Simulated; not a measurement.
# Pt2Zn2, HSE06 with spin-orbit coupling: a self-consistent calculation at fixed positions

Program: an electronic-structure code (development build), plane waves with its own PAW datasets. The cell is strained, with displaced atoms. It was generated, and needn't be a real material.

## Input

Lengths are in Å, energies in eV and positions fractional. Keys for the starting density, mixing and convergence are left out.

```yaml
crystal:
  lattice:
    - [2.972256, -0.013617, -3.521724]
    - [0.014414, 2.951155, 0.022872]
    - [2.946642, 0.042445, 3.500825]
  atoms:
    - { symbol: Pt, position: [0.008801, 0.956864, 0.002939] }
    - { symbol: Pt, position: [0.528602, 0.001634, 0.524675] }
    - { symbol: Zn, position: [0.957109, 0.540928, 0.452865] }
    - { symbol: Zn, position: [0.478805, 0.481672, 0.959553] }
kpoints:
  mp_grid: { grid: [2, 4, 2], shift: [0, 0, 0] }
magnetization:
  noncollinear: true
  spin_orbit: true
scf:
  occupations: { method: gaussian, width: 0.0681 }
hamiltonian:
  pseudopotentials: { kind: paw_fr }
  xc: hse06
basis:
  ecutwfc: 420
```

## Result

The hybrid ran on the mesh above. Its free energy and density were then corrected to a 4×6×4 mesh, by adding the change that a PBE run showed between the two meshes.

- Free energy: -31712.7778 eV per cell, -7928.1944 eV per atom (its zero depends on the PAW datasets)
- Valence electrons: 60
- k-points at the start of the run: 12
- Spin: spinor wavefunctions, with every site's spin moment under 0.01 μB

Electrons near each atom are the smooth valence density's integral over a sphere (radii in Å: Pt 1.40, Zn 1.40). The spheres may overlap, only waves up to 11 Å⁻¹ are summed, and the values aren't ionic charges.

| Atom | Electrons |
|---|---|
| Pt 1 | 16.98 |
| Pt 2 | 17.04 |
| Zn 3 | 11.50 |
| Zn 4 | 11.43 |

Long-wave Fourier components of the smooth valence density, as its integral over the cell times exp(-iG·r), in electrons:

| h k l | d, Å | Re | Im |
|---|---|---|---|
| 1 0 0 | 4.542 | -0.07 | 3.11 |
| 0 0 1 | 4.509 | 0.28 | 1.53 |
| 1 0 -1 | 3.511 | 6.56 | 0.60 |
| 1 0 1 | 2.959 | 5.99 | -12.1 |
| 0 1 0 | 2.951 | 4.60 | 3.96 |
| 0 1 1 | 2.489 | 0.35 | 1.24 |
| 1 -1 0 | 2.477 | 0.68 | -4.99 |
| 1 1 0 | 2.471 | -0.28 | 5.32 |
| 0 1 -1 | 2.449 | -1.33 | -1.67 |
| 1 -1 -1 | 2.277 | 29.0 | -2.51 |
| 2 0 0 | 2.271 | 27.9 | 1.91 |
| 0 0 2 | 2.255 | 27.0 | 4.72 |
| 1 1 -1 | 2.241 | 28.7 | -0.50 |
| 2 0 -1 | 2.182 | 0.33 | -0.76 |

This state isn't known to be the ground state.
